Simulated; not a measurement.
# Ga, PBE: a self-consistent calculation at fixed positions

Program: an electronic-structure code (development build), plane waves with its own PAW datasets. The cell is a known structure type with other elements put in, at an estimated volume. It was generated, and needn't be a real material.

## Input

Lengths are in Å, energies in eV and positions fractional. Keys for the starting density, mixing and convergence are left out.

```yaml
crystal:
  lattice:
    - [0.0, 2.8711, 0.0]
    - [2.8711, 0.0, 0.0]
    - [1.43555, 1.43555, -2.184465]
  atoms:
    - { symbol: Ga, position: [0.0, 0.0, 0.0] }
kpoints:
  mp_grid: { grid: [7, 7, 8], shift: [0.5, 0.5, 0.5] }
magnetization:
  spin_polarized: false
scf:
  occupations: { method: fermi_dirac, width: 0.1099 }
  lower_state_search: "off"
hamiltonian:
  pseudopotentials: { kind: paw }
  xc: pbe
basis:
  ecutwfc: 420
```

## Result

- Free energy: -3782.9908 eV per cell, -3782.9908 eV per atom (its zero depends on the PAW datasets)
- Energy extrapolated to zero smearing: -3782.9818 eV per cell
- Valence electrons: 13
- k-points at the start of the run: 112
- Spin: not polarised

Electrons near each atom are the smooth valence density's integral over a sphere (radii in Å: Ga 1.40). The spheres may overlap, only waves up to 11 Å⁻¹ are summed, and the values aren't ionic charges.

| Atom | Electrons |
|---|---|
| Ga 1 | 11.78 |

Long-wave Fourier components of the smooth valence density, as its integral over the cell times exp(-iG·r), in electrons:

| h k l | d, Å | Re | Im |
|---|---|---|---|
| 0 1 0 | 2.399 | 7.90 | 0.00 |
| 0 1 1 | 2.399 | 7.89 | 0.00 |
| 1 0 0 | 2.399 | 7.90 | 0.00 |
| 1 0 1 | 2.399 | 7.89 | 0.00 |
| 0 0 1 | 2.184 | 7.40 | 0.00 |
| 1 1 1 | 2.030 | 6.98 | 0.00 |
| 1 -1 0 | 2.030 | 6.99 | 0.00 |
| 1 1 0 | 1.487 | 5.34 | 0.00 |
| 1 1 2 | 1.487 | 5.34 | 0.00 |
| 1 -1 1 | 1.487 | 5.34 | 0.00 |
| 1 -1 -1 | 1.487 | 5.34 | 0.00 |
| 0 2 1 | 1.436 | 5.15 | 0.00 |
| 2 0 1 | 1.436 | 5.15 | 0.00 |
| 0 1 2 | 1.299 | 4.57 | 0.00 |

This state isn't known to be the ground state.
